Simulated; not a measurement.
# ThHg3, PBE0: a self-consistent calculation at fixed positions

Program: an electronic-structure code (development build), plane waves with its own PAW datasets. The cell is a known structure type with other elements put in, then strained and with its atoms displaced. It was generated, and needn't be a real material.

## Input

Lengths are in Å, energies in eV and positions fractional. Keys for the starting density, mixing and convergence are left out.

```yaml
crystal:
  lattice:
    - [4.741623, 0.014934, 0.014006]
    - [0.014934, 4.572745, -0.094135]
    - [0.014006, -0.094135, 4.757409]
  atoms:
    - { symbol: Th, position: [0.005247, 0.967284, 0.019535] }
    - { symbol: Hg, position: [0.016992, 0.509165, 0.489067] }
    - { symbol: Hg, position: [0.506196, 0.997647, 0.508416] }
    - { symbol: Hg, position: [0.498913, 0.478123, 0.01329] }
kpoints:
  mp_grid: { grid: [2, 2, 2], shift: [0, 0, 0] }
magnetization:
  spin_polarized: false
scf:
  occupations: { method: fermi_dirac, width: 0.0748 }
hamiltonian:
  pseudopotentials: { kind: paw }
  xc: pbe0
basis:
  ecutwfc: 420
```

## Result

The hybrid ran on the mesh above. Its free energy and density were then corrected to a 4×4×4 mesh, by adding the change that a PBE run showed between the two meshes.

- Free energy: -54674.6741 eV per cell, -13668.6685 eV per atom (its zero depends on the PAW datasets)
- Valence electrons: 72
- k-points at the start of the run: 8
- Spin: not polarised

Electrons near each atom are the smooth valence density's integral over a sphere (radii in Å: Th 1.40, Hg 1.40). The spheres may overlap, only waves up to 11 Å⁻¹ are summed, and the values aren't ionic charges.

| Atom | Electrons |
|---|---|
| Th 1 | 8.37 |
| Hg 2 | 18.64 |
| Hg 3 | 18.61 |
| Hg 4 | 18.64 |

Long-wave Fourier components of the smooth valence density, as the integral over the cell of the density times exp(-iG·r), in electrons:

| h k l | d, Å | Re | Im |
|---|---|---|---|
| 0 0 1 | 4.754 | -9.20 | -2.52 |
| 1 0 0 | 4.742 | -9.22 | -1.45 |
| 0 1 0 | 4.570 | -9.19 | 0.40 |
| 1 0 1 | 3.368 | -9.17 | -0.43 |
| 0 1 -1 | 3.363 | -9.13 | -4.16 |
| 1 0 -1 | 3.347 | -8.87 | 1.75 |
| 1 1 0 | 3.301 | -9.14 | 5.23 |
| 1 -1 0 | 3.280 | -9.32 | -1.41 |
| 0 1 1 | 3.230 | -9.13 | 0.27 |
| 1 1 -1 | 2.744 | 36.8 | 1.12 |
| 1 -1 1 | 2.743 | 37.0 | -4.48 |
| 1 1 1 | 2.681 | 36.5 | -1.12 |
| 1 -1 -1 | 2.659 | 36.1 | -2.15 |
| 0 0 2 | 2.377 | 31.4 | -1.85 |

This state isn't known to be the ground state.
